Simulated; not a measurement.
# F3ZrFe, a composed functional: a self-consistent calculation at fixed positions

Program: an electronic-structure code (development build), plane waves with its own PAW datasets. The cell is a crystal's, with a point defect. It was generated, and needn't be a real material.

## Input

Lengths are in Å, energies in eV and positions fractional. Keys for the starting density, mixing and convergence are left out.

```yaml
crystal:
  lattice:
    - [3.684101, 0.052531, 0.022167]
    - [0.052531, 3.832247, 0.002779]
    - [0.022167, 0.002779, 3.596048]
  atoms:
    - { symbol: F, position: [0.999646, 0.977028, 0.01907] }
    - { symbol: Zr, position: [0.485767, 0.479462, 0.496252] }
    - { symbol: Fe, position: [0.488273, 0.018746, 0.002269], spin: 4.0 }
    - { symbol: F, position: [0.98118, 0.491285, 0.999915] }
    - { symbol: F, position: [0.966835, 0.995018, 0.476418] }
kpoints:
  mp_grid: { grid: [5, 5, 5], shift: [0, 0, 0] }
magnetization:
  spin_polarized: true
scf:
  occupations: { method: fermi_dirac, width: 0.1054 }
hamiltonian:
  pseudopotentials: { kind: paw }
  xc:
    exchange: pbe
    correlation: pbe
    exx: [{ coeff: 0.183, omega: 0.923 }, { coeff: 0.112 }]
basis:
  ecutwfc: 420
```

## Result

- Free energy: -11081.7455 eV per cell, -2216.3491 eV per atom (its zero depends on the PAW datasets)
- Energy extrapolated to zero smearing: -11081.7255 eV per cell
- Valence electrons: 49
- k-points at the start of the run: 63
- Spin: collinear
- Total spin moment of the cell: about 2.1 μB

Electrons near each atom are the smooth valence density's integral over a sphere (radii in Å: F 0.96, Zr 1.40, Fe 1.40). The spheres may overlap, only waves up to 11 Å⁻¹ are summed, and the values aren't ionic charges. The spin moments are the program's own, from other spheres that don't overlap.

| Atom | Electrons | Spin moment, μB |
|---|---|---|
| F 1 | 6.98 | 0.17 |
| Zr 2 | 9.96 | -0.29 |
| Fe 3 | 16.35 | 2.16 |
| F 4 | 6.77 | 0.01 |
| F 5 | 6.81 | 0.07 |

Long-wave Fourier components of the smooth valence density, as its integral over the cell times exp(-iG·r), in electrons:

| h k l | d, Å | Re | Im |
|---|---|---|---|
| 0 1 0 | 3.831 | 11.4 | -1.78 |
| 1 0 0 | 3.683 | -2.31 | 0.34 |
| 0 0 1 | 3.596 | 11.4 | -1.87 |
| 1 1 0 | 2.693 | -0.63 | 2.70 |
| 0 1 1 | 2.623 | 10.1 | -1.65 |
| 0 1 -1 | 2.620 | 9.94 | 1.02 |
| 1 -1 0 | 2.619 | -0.40 | -2.42 |
| 1 0 1 | 2.589 | -0.28 | -1.79 |
| 1 0 -1 | 2.557 | -0.57 | 0.22 |
| 1 1 1 | 2.166 | -16.6 | -2.61 |
| 1 1 -1 | 2.145 | -16.9 | -0.47 |
| 1 -1 1 | 2.125 | -16.5 | -4.26 |
| 1 -1 -1 | 2.109 | -16.4 | -2.13 |
| 0 2 0 | 1.916 | 21.7 | 0.59 |

This state isn't known to be the ground state.
